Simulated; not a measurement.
# Eu, r2SCAN: a self-consistent calculation at fixed positions

Program: an electronic-structure code (development build), plane waves with its own PAW datasets. The system is an isolated atom, molecule or cluster in a periodic box.

## Input

Lengths are in Å, energies in eV and positions fractional. Keys for the starting density, mixing and convergence are left out.

```yaml
crystal:
  lattice:
    - [8.466904, 0.0, 0.0]
    - [0.0, 8.142189, 0.0]
    - [0.0, 0.0, 8.388685]
  atoms:
    - { symbol: Eu, position: [0.5, 0.5, 0.5], spin: 7.0 }
kpoints:
  mp_grid: { grid: [1, 1, 1], shift: [0.0, 0.0, 0.0] }
magnetization:
  spin_polarized: true
scf:
  occupations: { method: fermi_dirac, width: 0.0462 }
hamiltonian:
  pseudopotentials: { kind: paw }
  xc: r2scan
basis:
  ecutwfc: 500
```

## Result

- Free energy: -8778.3600 eV per cell, -8778.3600 eV per atom (its zero depends on the PAW datasets)
- Energy extrapolated to zero smearing: -8778.3600 eV per cell
- Valence electrons: 17
- k-points at the start of the run: 1
- Spin: collinear
- Total spin moment of the cell: about 7.0 μB

Electrons near each atom are the smooth valence density's integral over a sphere (radii in Å: Eu 1.40). The spheres may overlap, only waves up to 11 Å⁻¹ are summed, and the values aren't ionic charges. The spin moments are the program's own, from other spheres that don't overlap.

| Atom | Electrons | Spin moment, μB |
|---|---|---|
| Eu 1 | 14.66 | 7.06 |

Long-wave Fourier components of the smooth valence density, as its integral over the cell times exp(-iG·r), in electrons:

| h k l | d, Å | Re | Im |
|---|---|---|---|
| 1 0 0 | 8.467 | -15.3 | 0.00 |
| 0 0 1 | 8.389 | -15.2 | 0.00 |
| 0 1 0 | 8.142 | -15.1 | 0.00 |
| 1 0 1 | 5.959 | 14.0 | 0.00 |
| 1 0 -1 | 5.959 | 14.0 | 0.00 |
| 1 1 0 | 5.869 | 13.9 | 0.00 |
| 1 -1 0 | 5.869 | 13.9 | 0.00 |
| 0 1 1 | 5.843 | 13.9 | 0.00 |
| 0 1 -1 | 5.843 | 13.9 | 0.00 |
| 1 1 1 | 4.809 | -12.9 | 0.00 |
| 1 1 -1 | 4.809 | -12.9 | 0.00 |
| 1 -1 1 | 4.809 | -12.9 | 0.00 |
| 1 -1 -1 | 4.809 | -12.9 | 0.00 |
| 2 0 0 | 4.234 | 12.2 | 0.00 |

This state isn't known to be the ground state.
